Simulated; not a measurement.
# Mn2Cr4S8, PBE: a self-consistent calculation at fixed positions

Program: an electronic-structure code (development build), plane waves with its own PAW datasets. The cell is strained, with displaced atoms. It was generated, and needn't be a real material.

## Input

Lengths are in Å, energies in eV and positions fractional. Keys for the starting density, mixing and convergence are left out.

```yaml
crystal:
  lattice:
    - [-0.008863, 4.894845, 4.853825]
    - [4.849662, 0.041661, 4.8033]
    - [4.936929, 4.931587, -0.045606]
  atoms:
    - { symbol: Mn, position: [0.993957, 0.026108, 0.983634] }
    - { symbol: Mn, position: [0.26507, 0.230448, 0.241287] }
    - { symbol: Cr, position: [0.612642, 0.631398, 0.629058] }
    - { symbol: Cr, position: [0.137432, 0.614917, 0.629038] }
    - { symbol: Cr, position: [0.640702, 0.609823, 0.111896] }
    - { symbol: Cr, position: [0.622625, 0.10898, 0.633461] }
    - { symbol: S, position: [0.403094, 0.359707, 0.40923] }
    - { symbol: S, position: [0.392468, 0.879621, 0.883928] }
    - { symbol: S, position: [0.381948, 0.405525, 0.825714] }
    - { symbol: S, position: [0.86443, 0.423899, 0.844305] }
    - { symbol: S, position: [0.821524, 0.398124, 0.3726] }
    - { symbol: S, position: [0.870765, 0.843146, 0.865014] }
    - { symbol: S, position: [0.386171, 0.853098, 0.382333] }
    - { symbol: S, position: [0.882874, 0.859955, 0.407092] }
kpoints:
  mp_grid: { grid: [3, 3, 3], shift: [0.5, 0.5, 0.5] }
magnetization:
  spin_polarized: false
scf:
  occupations: { method: fermi_dirac }
  lower_state_search: "off"
hamiltonian:
  pseudopotentials: { kind: paw }
  xc: pbe
basis:
  ecutwfc: 420
```

## Result

- Free energy: -28527.5406 eV per cell, -2037.6815 eV per atom (its zero depends on the PAW datasets)
- Energy extrapolated to zero smearing: -28527.1009 eV per cell
- Valence electrons: 134
- k-points at the start of the run: 14
- Spin: not polarised

Electrons near each atom are the smooth valence density's integral over a sphere (radii in Å: Mn 1.40, Cr 1.40, S 1.32). The spheres may overlap, only waves up to 11 Å⁻¹ are summed, and the values aren't ionic charges.

| Atom | Electrons |
|---|---|
| Mn 1 | 14.55 |
| Mn 2 | 14.52 |
| Cr 3 | 13.71 |
| Cr 4 | 14.00 |
| Cr 5 | 13.90 |
| Cr 6 | 13.90 |
| S 7 | 5.55 |
| S 8 | 5.55 |
| S 9 | 5.64 |
| S 10 | 5.68 |
| S 11 | 5.51 |
| S 12 | 5.57 |
| S 13 | 5.60 |
| S 14 | 5.46 |

Long-wave Fourier components of the smooth valence density, as the integral over the cell of the density times exp(-iG·r), in electrons:

| h k l | d, Å | Re | Im |
|---|---|---|---|
| 0 0 1 | 5.700 | -5.11 | 10.2 |
| 1 0 0 | 5.644 | -8.59 | 6.42 |
| 1 1 1 | 5.630 | -8.64 | -9.39 |
| 0 1 0 | 5.566 | -5.68 | 5.10 |
| 0 1 1 | 4.896 | -2.53 | -3.35 |
| 1 0 1 | 4.892 | 3.01 | 2.37 |
| 1 1 0 | 4.851 | -1.22 | -2.04 |
| 1 1 2 | 3.489 | 23.2 | 1.02 |
| 1 0 -1 | 3.481 | 22.7 | 1.03 |
| 2 1 1 | 3.447 | 23.4 | -0.03 |
| 0 1 -1 | 3.442 | 22.7 | -0.50 |
| 1 -1 0 | 3.433 | 22.1 | -1.86 |
| 1 2 1 | 3.413 | 22.3 | -0.50 |
| 0 1 2 | 2.979 | 19.9 | 25.0 |

This state isn't known to be the ground state. Spin polarisation was switched off, and a magnetic state may lie much lower.
